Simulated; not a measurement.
# BaRe2, r2SCAN: a self-consistent calculation at fixed positions

Program: an electronic-structure code (development build), plane waves with its own PAW datasets. The cell is a known structure type with other elements put in, at an estimated volume. It was generated, and needn't be a real material.

## Input

Lengths are in Å, energies in eV and positions fractional. Keys for the starting density, mixing and convergence are left out.

```yaml
crystal:
  lattice:
    - [4.62326559, 0.0, 0.0]
    - [-2.31163279, 4.00386905, 0.0]
    - [0.0, 0.0, 3.96403675]
  atoms:
    - { symbol: Ba, position: [0.0, 0.0, 0.0] }
    - { symbol: Re, position: [0.3333, 0.6667, 0.5] }
    - { symbol: Re, position: [0.6666, 0.3333, 0.5] }
kpoints:
  mp_grid: { grid: [5, 5, 5], shift: [0.0, 0.0, 0.0] }
magnetization:
  spin_polarized: false
scf:
  occupations: { method: tetrahedron }
  lower_state_search: "off"
hamiltonian:
  pseudopotentials: { kind: paw }
  xc: r2scan
basis:
  ecutwfc: 500
```

## Result

- Free energy: -27721.8160 eV per cell, -9240.6053 eV per atom (its zero depends on the PAW datasets)
- Valence electrons: 40
- k-points at the start of the run: 27
- Spin: not polarised

Electrons near each atom are the smooth valence density's integral over a sphere (radii in Å: Ba 1.40, Re 1.40). The spheres may overlap, only waves up to 11 Å⁻¹ are summed, and the values aren't ionic charges.

| Atom | Electrons |
|---|---|
| Ba 1 | 7.51 |
| Re 2 | 13.52 |
| Re 3 | 13.52 |

Long-wave Fourier components of the smooth valence density, as its integral over the cell times exp(-iG·r), in electrons:

| h k l | d, Å | Re | Im |
|---|---|---|---|
| 0 1 0 | 4.004 | -5.31 | 0.00 |
| 1 0 0 | 4.004 | -5.31 | 0.00 |
| 1 -1 0 | 4.004 | -5.31 | 0.00 |
| 0 0 1 | 3.964 | -15.6 | 0.00 |
| 0 1 1 | 2.817 | 10.6 | 0.00 |
| 0 1 -1 | 2.817 | 10.6 | 0.00 |
| 1 0 1 | 2.817 | 10.6 | 0.00 |
| 1 0 -1 | 2.817 | 10.6 | 0.00 |
| 1 -1 1 | 2.817 | 10.6 | 0.00 |
| 1 -1 -1 | 2.817 | 10.6 | 0.00 |
| 1 -2 0 | 2.312 | 13.3 | 0.00 |
| 1 1 0 | 2.312 | 13.3 | 0.00 |
| 2 -1 0 | 2.312 | 13.3 | 0.01 |
| 0 2 0 | 2.002 | -3.30 | 0.00 |

This state isn't known to be the ground state.
